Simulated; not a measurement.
# Cs2Br6Cd2, Hartree-Fock: a self-consistent calculation at fixed positions

Program: an electronic-structure code (development build), plane waves with its own PAW datasets. The cell is strained, with displaced atoms. It was generated, and needn't be a real material.

## Input

Lengths are in Å, energies in eV and positions fractional. Keys for the starting density, mixing and convergence are left out.

```yaml
crystal:
  lattice:
    - [7.982076, 0.025596, -0.115842]
    - [-3.968872, 6.586145, -0.13441]
    - [-0.099117, -0.19002, 6.581331]
  atoms:
    - { symbol: Cs, position: [0.666428, 0.32386, 0.244724] }
    - { symbol: Cs, position: [0.330865, 0.667175, 0.752317] }
    - { symbol: Br, position: [0.163911, 0.840016, 0.254073] }
    - { symbol: Br, position: [0.333992, 0.16769, 0.75165] }
    - { symbol: Br, position: [0.169282, 0.334756, 0.25629] }
    - { symbol: Br, position: [0.835003, 0.168316, 0.75143] }
    - { symbol: Br, position: [0.66866, 0.835452, 0.25096] }
    - { symbol: Br, position: [0.839931, 0.671431, 0.744348] }
    - { symbol: Cd, position: [0.990705, 0.99471, 0.009677] }
    - { symbol: Cd, position: [0.996575, 0.993666, 0.505096] }
kpoints:
  mp_grid: { grid: [2, 2, 2], shift: [0, 0, 0] }
magnetization:
  spin_polarized: false
scf:
  occupations: { method: fermi_dirac }
hamiltonian:
  pseudopotentials: { kind: paw }
  xc: hf
basis:
  ecutwfc: 420
```

## Result

The hybrid ran on the mesh above. Its free energy and density were then corrected to a 3×3×3 mesh, by adding the change that a PBE run showed between the two meshes.

- Free energy: -44084.7620 eV per cell, -4408.4762 eV per atom (its zero depends on the PAW datasets)
- Valence electrons: 100
- k-points at the start of the run: 8
- Spin: not polarised

Electrons near each atom are the smooth valence density's integral over a sphere (radii in Å: Cs 1.40, Br 1.40, Cd 1.40). The spheres may overlap, only waves up to 11 Å⁻¹ are summed, and the values aren't ionic charges.

| Atom | Electrons |
|---|---|
| Cs 1 | 6.65 |
| Cs 2 | 6.65 |
| Br 3 | 6.18 |
| Br 4 | 6.17 |
| Br 5 | 6.18 |
| Br 6 | 6.17 |
| Br 7 | 6.18 |
| Br 8 | 6.19 |
| Cd 9 | 18.50 |
| Cd 10 | 18.50 |

Long-wave Fourier components of the smooth valence density, as its integral over the cell times exp(-iG·r), in electrons:

| h k l | d, Å | Re | Im |
|---|---|---|---|
| 1 0 0 | 6.842 | 35.6 | 1.24 |
| 1 -1 0 | 6.810 | 35.1 | 0.05 |
| 0 1 0 | 6.591 | 35.7 | 0.97 |
| 0 0 1 | 6.571 | -0.22 | -0.49 |
| 1 0 -1 | 4.875 | -1.54 | 1.08 |
| 0 1 -1 | 4.794 | 1.10 | 0.46 |
| 1 -1 1 | 4.740 | -0.99 | 0.08 |
| 1 -1 -1 | 4.717 | 0.36 | 1.33 |
| 1 0 1 | 4.614 | 0.61 | 0.51 |
| 0 1 1 | 4.524 | -1.01 | -1.24 |
| 2 -1 0 | 3.990 | 31.4 | 0.70 |
| 1 1 0 | 3.857 | 31.0 | 3.07 |
| 1 -2 0 | 3.840 | 30.9 | -1.90 |
| 2 -1 -1 | 3.455 | 0.33 | 1.62 |

This state isn't known to be the ground state.
